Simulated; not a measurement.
# Cu2Hg4Ti2Se2ErRb, a composed functional: a self-consistent calculation at fixed positions

Program: an electronic-structure code (development build), plane waves with its own PAW datasets. The cell is a stack of two films. It was generated, and needn't be a real material.

## Input

Lengths are in Å, energies in eV and positions fractional. Keys for the starting density, mixing and convergence are left out.

```yaml
crystal:
  lattice:
    - [4.305892, 0.002052, 0.001299]
    - [-1.097039, 9.448431, 0.010438]
    - [0.002102, 0.00793, 6.942815]
  atoms:
    - { symbol: Cu, position: [0.111778, 0.564908, 0.12505] }
    - { symbol: Cu, position: [0.80911, 0.933667, 0.349263] }
    - { symbol: Hg, position: [0.737859, 0.722374, 0.082209] }
    - { symbol: Hg, position: [0.408465, 0.082956, 0.306111] }
    - { symbol: Hg, position: [0.283497, 0.858109, 0.029951] }
    - { symbol: Hg, position: [0.984083, 0.247548, 0.237611] }
    - { symbol: Ti, position: [0.561485, 0.405432, 0.19028] }
    - { symbol: Ti, position: [0.245662, 0.776186, 0.401721] }
    - { symbol: Se, position: [0.113552, 0.944073, 0.692103] }
    - { symbol: Se, position: [0.122005, 0.519764, 0.72725] }
    - { symbol: Er, position: [0.603151, 0.735676, 0.706599] }
    - { symbol: Rb, position: [0.606697, 0.225612, 0.716794] }
kpoints:
  mp_grid: { grid: [4, 2, 3], shift: [0.0, 0.5, 0.0] }
magnetization:
  spin_polarized: false
scf:
  occupations: { method: fermi_dirac }
  lower_state_search: standard
hamiltonian:
  pseudopotentials: { kind: paw }
  xc: { exchange: r2scan, correlation: pbesol }
total_charge: -2
basis:
  ecutwfc: 500
```

## Result

- Free energy: -99991.9570 eV per cell, -8332.6631 eV per atom (its zero depends on the PAW datasets)
- Energy extrapolated to zero smearing: -99991.6800 eV per cell
- Valence electrons: 207
- k-points at the start of the run: 12
- Spin: not polarised

Electrons near each atom are the smooth valence density's integral over a sphere (radii in Å: Cu 1.40, Hg 1.40, Ti 1.40, Se 1.40, Er 1.40, Rb 1.40). The spheres may overlap, only waves up to 11 Å⁻¹ are summed, and the values aren't ionic charges.

| Atom | Electrons |
|---|---|
| Cu 1 | 18.75 |
| Cu 2 | 18.81 |
| Hg 3 | 19.11 |
| Hg 4 | 18.92 |
| Hg 5 | 19.04 |
| Hg 6 | 18.93 |
| Ti 7 | 10.76 |
| Ti 8 | 10.94 |
| Se 9 | 15.32 |
| Se 10 | 15.11 |
| Er 11 | 20.29 |
| Rb 12 | 7.54 |

Long-wave Fourier components of the smooth valence density, as its integral over the cell times exp(-iG·r), in electrons:

| h k l | d, Å | Re | Im |
|---|---|---|---|
| 0 1 0 | 9.449 | 16.3 | 44.5 |
| 0 0 1 | 6.943 | 11.8 | -36.1 |
| 0 1 1 | 5.601 | -45.9 | 2.58 |
| 0 1 -1 | 5.589 | -3.48 | 26.2 |
| 0 2 0 | 4.724 | -9.66 | 8.20 |
| 1 0 0 | 4.277 | 9.33 | -11.1 |
| 1 -1 0 | 4.077 | -11.4 | 6.01 |
| 0 2 1 | 3.910 | -11.3 | -0.90 |
| 0 2 -1 | 3.902 | -7.50 | -2.44 |
| 1 1 0 | 3.739 | -11.6 | -3.74 |
| 1 0 1 | 3.643 | 8.05 | -12.6 |
| 1 0 -1 | 3.640 | -1.23 | 1.52 |
| 1 -1 -1 | 3.516 | -9.48 | -13.7 |
| 1 -1 1 | 3.515 | -9.73 | 1.17 |

This state isn't known to be the ground state.
